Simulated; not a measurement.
# Ag4Si4, a composed functional: a self-consistent calculation at fixed positions

Program: an electronic-structure code (development build), plane waves with its own PAW datasets. The cell is a known structure type with other elements put in, at an estimated volume, with no exact symmetry. It was generated, and needn't be a real material.

## Input

Lengths are in Å, energies in eV and positions fractional. Keys for the starting density, mixing and convergence are left out.

```yaml
crystal:
  lattice:
    - [4.85253606, -0.00175213, 0.13822782]
    - [-0.00175213, 4.90808971, 0.09150199]
    - [0.13822782, 0.09150199, 4.98890311]
  atoms:
    - { symbol: Ag, position: [0.160935, 0.166775, 0.09712] }
    - { symbol: Ag, position: [0.361706, 0.833503, 0.603676] }
    - { symbol: Ag, position: [0.582411, 0.336767, 0.845505] }
    - { symbol: Ag, position: [0.804925, 0.630436, 0.317551] }
    - { symbol: Si, position: [0.822767, 0.911034, 0.86091] }
    - { symbol: Si, position: [0.681549, 0.222423, 0.32749] }
    - { symbol: Si, position: [0.321091, 0.651988, 0.163384] }
    - { symbol: Si, position: [0.171607, 0.305776, 0.61768] }
kpoints:
  mp_grid: { grid: [4, 4, 4], shift: [0.0, 0.0, 0.0] }
magnetization:
  spin_polarized: false
scf:
  occupations: { method: tetrahedron }
  lower_state_search: "off"
hamiltonian:
  pseudopotentials: { kind: paw }
  xc: { exchange: { b88: 0.72, rpw86: 0.28 }, correlation: lyp }
basis:
  ecutwfc: 420
```

## Result

- Free energy: -33012.4782 eV per cell, -4126.5598 eV per atom (its zero depends on the PAW datasets)
- Valence electrons: 92
- k-points at the start of the run: 36
- Spin: not polarised

Electrons near each atom are the smooth valence density's integral over a sphere (radii in Å: Ag 1.40, Si 1.40). The spheres may overlap, only waves up to 11 Å⁻¹ are summed, and the values aren't ionic charges.

| Atom | Electrons |
|---|---|
| Ag 1 | 18.56 |
| Ag 2 | 18.38 |
| Ag 3 | 18.60 |
| Ag 4 | 18.58 |
| Si 5 | 3.45 |
| Si 6 | 3.91 |
| Si 7 | 3.58 |
| Si 8 | 3.58 |

Long-wave Fourier components of the smooth valence density, as its integral over the cell times exp(-iG·r), in electrons:

| h k l | d, Å | Re | Im |
|---|---|---|---|
| 0 0 1 | 4.980 | 2.73 | -1.61 |
| 0 1 0 | 4.906 | -2.96 | -3.44 |
| 1 0 0 | 4.847 | -10.2 | -2.76 |
| 1 0 1 | 3.575 | 10.3 | -24.1 |
| 0 1 1 | 3.561 | 5.65 | -23.3 |
| 1 -1 0 | 3.452 | 6.94 | -20.2 |
| 1 1 0 | 3.444 | -1.33 | -21.5 |
| 0 1 -1 | 3.432 | -4.27 | -31.2 |
| 1 0 -1 | 3.380 | -1.52 | 19.2 |
| 1 1 1 | 2.924 | -5.24 | 29.1 |
| 1 -1 1 | 2.856 | 16.4 | -20.1 |
| 1 -1 -1 | 2.819 | 18.7 | 13.2 |
| 1 1 -1 | 2.749 | 11.5 | -16.0 |
| 0 0 2 | 2.490 | -5.03 | -2.43 |

This state isn't known to be the ground state.
